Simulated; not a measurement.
# Mg6Tm6Ga6, PBE: a self-consistent calculation at fixed positions

Program: an electronic-structure code (development build), plane waves with its own PAW datasets. The cell is a slab in vacuum. It was generated, and needn't be a real material.

## Input

Lengths are in Å, energies in eV and positions fractional. Keys for the starting density, mixing and convergence are left out.

```yaml
crystal:
  lattice:
    - [6.968947, 0.0, 0.0]
    - [3.462275, 6.058694, 0.0]
    - [0.0, 0.0, 18.901642]
  atoms:
    - { symbol: Mg, position: [0.273448, 0.735269, 0.162687] }
    - { symbol: Mg, position: [0.218236, 0.732153, 0.399679] }
    - { symbol: Mg, position: [0.758311, 0.009341, 0.169257] }
    - { symbol: Mg, position: [0.734995, 0.993296, 0.398297] }
    - { symbol: Mg, position: [0.015418, 0.24478, 0.170069] }
    - { symbol: Mg, position: [0.993381, 0.260757, 0.391111] }
    - { symbol: Tm, position: [0.586492, 0.400277, 0.076144] }
    - { symbol: Tm, position: [0.536797, 0.415367, 0.280515] }
    - { symbol: Tm, position: [0.4417, 0.981042, 0.051578] }
    - { symbol: Tm, position: [0.393734, 0.041753, 0.286178] }
    - { symbol: Tm, position: [0.996612, 0.592905, 0.051669] }
    - { symbol: Tm, position: [0.993447, 0.607986, 0.276542] }
    - { symbol: Ga, position: [0.658598, 0.659332, 0.185123] }
    - { symbol: Ga, position: [0.636826, 0.649062, 0.388817] }
    - { symbol: Ga, position: [0.338952, 0.297438, 0.166977] }
    - { symbol: Ga, position: [0.313841, 0.33021, 0.39986] }
    - { symbol: Ga, position: [0.979524, 0.985724, 0.058107] }
    - { symbol: Ga, position: [0.982534, 0.990031, 0.280606] }
kpoints:
  mp_grid: { grid: [3, 3, 1], shift: [0.0, 0.5, 0.0] }
magnetization:
  spin_polarized: false
scf:
  occupations: { method: fermi_dirac }
  lower_state_search: "off"
hamiltonian:
  pseudopotentials: { kind: paw }
  xc: pbe
basis:
  ecutwfc: 420
```

## Result

- Free energy: -111708.4532 eV per cell, -6206.0252 eV per atom (its zero depends on the PAW datasets)
- Energy extrapolated to zero smearing: -111707.3221 eV per cell
- Valence electrons: 276
- k-points at the start of the run: 5
- Spin: not polarised

Electrons near each atom are the smooth valence density's integral over a sphere (radii in Å: Mg 1.40, Tm 1.40, Ga 1.40). The spheres may overlap, only waves up to 11 Å⁻¹ are summed, and the values aren't ionic charges.

| Atom | Electrons |
|---|---|
| Mg 1 | 9.18 |
| Mg 2 | 9.04 |
| Mg 3 | 9.29 |
| Mg 4 | 8.96 |
| Mg 5 | 9.19 |
| Mg 6 | 9.06 |
| Tm 7 | 21.00 |
| Tm 8 | 20.98 |
| Tm 9 | 20.86 |
| Tm 10 | 20.99 |
| Tm 11 | 20.91 |
| Tm 12 | 21.05 |
| Ga 13 | 12.22 |
| Ga 14 | 11.95 |
| Ga 15 | 12.37 |
| Ga 16 | 12.09 |
| Ga 17 | 12.12 |
| Ga 18 | 12.23 |

Long-wave Fourier components of the smooth valence density, as the integral over the cell of the density times exp(-iG·r), in electrons:

| h k l | d, Å | Re | Im |
|---|---|---|---|
| 0 0 1 | 18.902 | 41.9 | -192 |
| 0 0 2 | 9.451 | -31.4 | -16.0 |
| 0 0 3 | 6.301 | 41.6 | -45.8 |
| 0 1 0 | 6.059 | -10.4 | -1.81 |
| 1 0 0 | 6.051 | -15.4 | -2.97 |
| 1 1 0 | 6.032 | -13.6 | 16.0 |
| 0 1 1 | 5.769 | -1.61 | 12.7 |
| 0 1 -1 | 5.769 | 6.85 | -6.47 |
| 1 0 1 | 5.763 | -4.10 | 18.4 |
| 1 0 -1 | 5.763 | 1.48 | -6.94 |
| 1 1 1 | 5.746 | 8.76 | 9.12 |
| 1 1 -1 | 5.746 | -13.0 | -4.51 |
| 0 1 2 | 5.101 | 4.03 | 5.86 |
| 0 1 -2 | 5.101 | 6.45 | 5.16 |

This state isn't known to be the ground state. Spin polarisation was switched off, and a magnetic state may lie much lower.
